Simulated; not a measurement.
# Mg2In2O6, a composed functional: a self-consistent calculation at fixed positions

Program: an electronic-structure code (development build), plane waves with its own PAW datasets. The cell is a known structure type with other elements put in, at an estimated volume. It was generated, and needn't be a real material.

## Input

Lengths are in Å, energies in eV and positions fractional. Keys for the starting density, mixing and convergence are left out.

```yaml
crystal:
  lattice:
    - [2.527157, 4.377159, 0.0]
    - [-2.527157, 4.377159, 0.0]
    - [-2.527157, 1.45905, 4.830583]
  atoms:
    - { symbol: Mg, position: [0.36029, 0.27942, 0.08087] }
    - { symbol: Mg, position: [0.63971, 0.72058, 0.91913] }
    - { symbol: In, position: [0.15773, 0.68454, 0.47319] }
    - { symbol: In, position: [0.84227, 0.31546, 0.52681] }
    - { symbol: O, position: [0.56256, 0.23448, 0.71868] }
    - { symbol: O, position: [0.20296, 0.84388, 0.71868] }
    - { symbol: O, position: [0.95316, 0.48428, 0.71868] }
    - { symbol: O, position: [0.43744, 0.76552, 0.28132] }
    - { symbol: O, position: [0.79704, 0.15612, 0.28132] }
    - { symbol: O, position: [0.04684, 0.51572, 0.28132] }
kpoints:
  mp_grid: { grid: [4, 5, 4], shift: [0.5, 0.5, 0.5] }
magnetization:
  spin_polarized: false
scf:
  occupations: { method: fermi_dirac }
  lower_state_search: "off"
hamiltonian:
  pseudopotentials: { kind: paw }
  xc: { exchange: { rpw86: 0.57, slater: 0.43 }, correlation: vwn5 }
basis:
  ecutwfc: 420
```

## Result

- Free energy: -18462.9087 eV per cell, -1846.2909 eV per atom (its zero depends on the PAW datasets)
- Energy extrapolated to zero smearing: -18462.8177 eV per cell
- Valence electrons: 82
- k-points at the start of the run: 40
- Spin: not polarised

Electrons near each atom are the smooth valence density's integral over a sphere (radii in Å: Mg 1.40, In 1.40, O 0.95). The spheres may overlap, only waves up to 11 Å⁻¹ are summed, and the values aren't ionic charges.

| Atom | Electrons |
|---|---|
| Mg 1 | 9.20 |
| Mg 2 | 9.20 |
| In 3 | 13.27 |
| In 4 | 13.27 |
| O 5 | 5.84 |
| O 6 | 5.84 |
| O 7 | 5.84 |
| O 8 | 5.84 |
| O 9 | 5.84 |
| O 10 | 5.84 |

Long-wave Fourier components of the smooth valence density, as its integral over the cell times exp(-iG·r), in electrons:

| h k l | d, Å | Re | Im |
|---|---|---|---|
| 0 0 1 | 4.831 | -11.6 | 0.00 |
| 1 0 0 | 4.190 | 3.48 | 0.00 |
| 0 1 1 | 4.190 | 3.48 | 0.00 |
| 1 1 0 | 4.190 | 3.49 | 0.00 |
| 0 1 0 | 3.747 | -13.3 | 0.00 |
| 1 0 -1 | 3.747 | -13.3 | 0.00 |
| 1 1 1 | 3.747 | -13.3 | 0.00 |
| 1 0 1 | 2.791 | -20.5 | 0.00 |
| 0 1 2 | 2.791 | -20.5 | 0.00 |
| 1 1 -1 | 2.791 | -20.5 | 0.00 |
| 1 -1 -1 | 2.527 | 14.7 | 0.00 |
| 2 1 0 | 2.527 | 14.7 | 0.00 |
| 1 2 1 | 2.527 | 14.7 | 0.00 |
| 0 1 -1 | 2.417 | 5.61 | 0.00 |

This state isn't known to be the ground state.
